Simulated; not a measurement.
# CH2Cl2, PBE: a self-consistent calculation at fixed positions

Program: an electronic-structure code (development build), plane waves with its own PAW datasets. The system is an isolated atom, molecule or cluster in a periodic box.

## Input

Lengths are in Å, energies in eV and positions fractional. Keys for the starting density, mixing and convergence are left out.

```yaml
crystal:
  lattice:
    - [12.849862, 0.0, 0.0]
    - [0.0, 12.992506, 0.0]
    - [0.0, 0.0, 12.721918]
  atoms:
    - { symbol: C, position: [0.477561879, 0.518766979, 0.500595704] }
    - { symbol: H, position: [0.416485153, 0.569002748, 0.500026123] }
    - { symbol: H, position: [0.495916248, 0.489539941, 0.579326266] }
    - { symbol: Cl, position: [0.583514847, 0.588087441, 0.455636658] }
    - { symbol: Cl, position: [0.455676392, 0.411912559, 0.420673734] }
kpoints:
  mp_grid: { grid: [1, 1, 1], shift: [0.0, 0.0, 0.0] }
magnetization:
  spin_polarized: false
scf:
  occupations: { method: fermi_dirac }
  lower_state_search: "off"
hamiltonian:
  pseudopotentials: { kind: paw }
  xc: pbe
basis:
  ecutwfc: 420
```

## Result

- Free energy: -2442.6451 eV per cell, -488.5290 eV per atom (its zero depends on the PAW datasets)
- Energy extrapolated to zero smearing: -2442.6451 eV per cell
- Valence electrons: 20
- k-points at the start of the run: 1
- Spin: not polarised

Electrons near each atom are the smooth valence density's integral over a sphere (radii in Å: C 1.06, H 0.66, Cl 1.28). The spheres may overlap, only waves up to 11 Å⁻¹ are summed, and the values aren't ionic charges.

| Atom | Electrons |
|---|---|
| C 1 | 4.55 |
| H 2 | 0.97 |
| H 3 | 0.87 |
| Cl 4 | 6.40 |
| Cl 5 | 6.38 |

Long-wave Fourier components of the smooth valence density, as its integral over the cell times exp(-iG·r), in electrons:

| h k l | d, Å | Re | Im |
|---|---|---|---|
| 0 1 0 | 12.992 | -17.1 | 0.76 |
| 1 0 0 | 12.850 | -17.9 | 0.54 |
| 0 0 1 | 12.722 | -18.1 | -4.69 |
| 1 1 0 | 9.136 | 13.0 | -0.71 |
| 1 -1 0 | 9.136 | 17.8 | 0.06 |
| 0 1 1 | 9.090 | 14.8 | 2.76 |
| 0 1 -1 | 9.090 | 16.2 | -4.80 |
| 1 0 1 | 9.041 | 16.2 | 3.54 |
| 1 0 -1 | 9.041 | 16.1 | -4.74 |
| 1 1 1 | 7.421 | -11.1 | -1.44 |
| 1 1 -1 | 7.421 | -12.4 | 3.49 |
| 1 -1 1 | 7.421 | -16.8 | -4.46 |
| 1 -1 -1 | 7.421 | -15.3 | 3.93 |
| 0 2 0 | 6.496 | 10.2 | -1.32 |

This state isn't known to be the ground state.
